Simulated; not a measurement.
# BaP2Zn2, a composed functional: a self-consistent calculation at fixed positions

Program: an electronic-structure code (development build), plane waves with its own PAW datasets. The cell is strained, with displaced atoms. It was generated, and needn't be a real material.

## Input

Lengths are in Å, energies in eV and positions fractional. Keys for the starting density, mixing and convergence are left out.

```yaml
crystal:
  lattice:
    - [-0.019085, 4.048047, -0.0316]
    - [4.090216, -0.019085, 0.006539]
    - [2.024804, 2.066485, -6.595011]
  atoms:
    - { symbol: Ba, position: [0.98798, 0.005641, 0.024216] }
    - { symbol: P, position: [0.357337, 0.38235, 0.26724] }
    - { symbol: P, position: [0.604785, 0.641475, 0.702567] }
    - { symbol: Zn, position: [0.793798, 0.273196, 0.47908] }
    - { symbol: Zn, position: [0.196368, 0.76162, 0.525072] }
kpoints:
  mp_grid: { grid: [3, 3, 2], shift: [0, 0, 0] }
magnetization:
  spin_polarized: false
scf:
  occupations: { method: gaussian, width: 0.0506 }
hamiltonian:
  pseudopotentials: { kind: paw }
  xc:
    exchange: pbe
    correlation: pbe
    exx: { coeff: 0.138, omega: 0.246 }
basis:
  ecutwfc: 420
```

## Result

The hybrid ran on the mesh above. Its free energy and density were then corrected to a 5×5×3 mesh, by adding the change that a PBE run showed between the two meshes.

- Free energy: -14105.3054 eV per cell, -2821.0611 eV per atom (its zero depends on the PAW datasets)
- Valence electrons: 44
- k-points at the start of the run: 10
- Spin: not polarised

Electrons near each atom are the smooth valence density's integral over a sphere (radii in Å: Ba 1.40, P 1.39, Zn 1.40). The spheres may overlap, only waves up to 11 Å⁻¹ are summed, and the values aren't ionic charges.

| Atom | Electrons |
|---|---|
| Ba 1 | 7.35 |
| P 2 | 4.58 |
| P 3 | 4.62 |
| Zn 4 | 11.41 |
| Zn 5 | 11.41 |

Long-wave Fourier components of the smooth valence density, as its integral over the cell times exp(-iG·r), in electrons:

| h k l | d, Å | Re | Im |
|---|---|---|---|
| 0 0 1 | 6.582 | -15.8 | -1.07 |
| 0 1 0 | 3.909 | 0.37 | 0.19 |
| 0 1 1 | 3.902 | -0.42 | -0.76 |
| 1 0 1 | 3.886 | -1.18 | -1.13 |
| 1 0 0 | 3.852 | 6.57 | 0.05 |
| 0 0 2 | 3.291 | 16.7 | -2.43 |
| 1 0 2 | 2.999 | 6.81 | 0.27 |
| 0 1 -1 | 2.997 | 9.44 | -0.43 |
| 0 1 2 | 2.987 | 10.6 | -1.31 |
| 1 0 -1 | 2.952 | -1.15 | 0.49 |
| 1 -1 0 | 2.890 | -9.25 | -1.21 |
| 1 1 1 | 2.864 | -9.73 | 1.61 |
| 1 -1 1 | 2.660 | 17.6 | 1.70 |
| 1 1 2 | 2.635 | 17.1 | -2.53 |

This state isn't known to be the ground state.
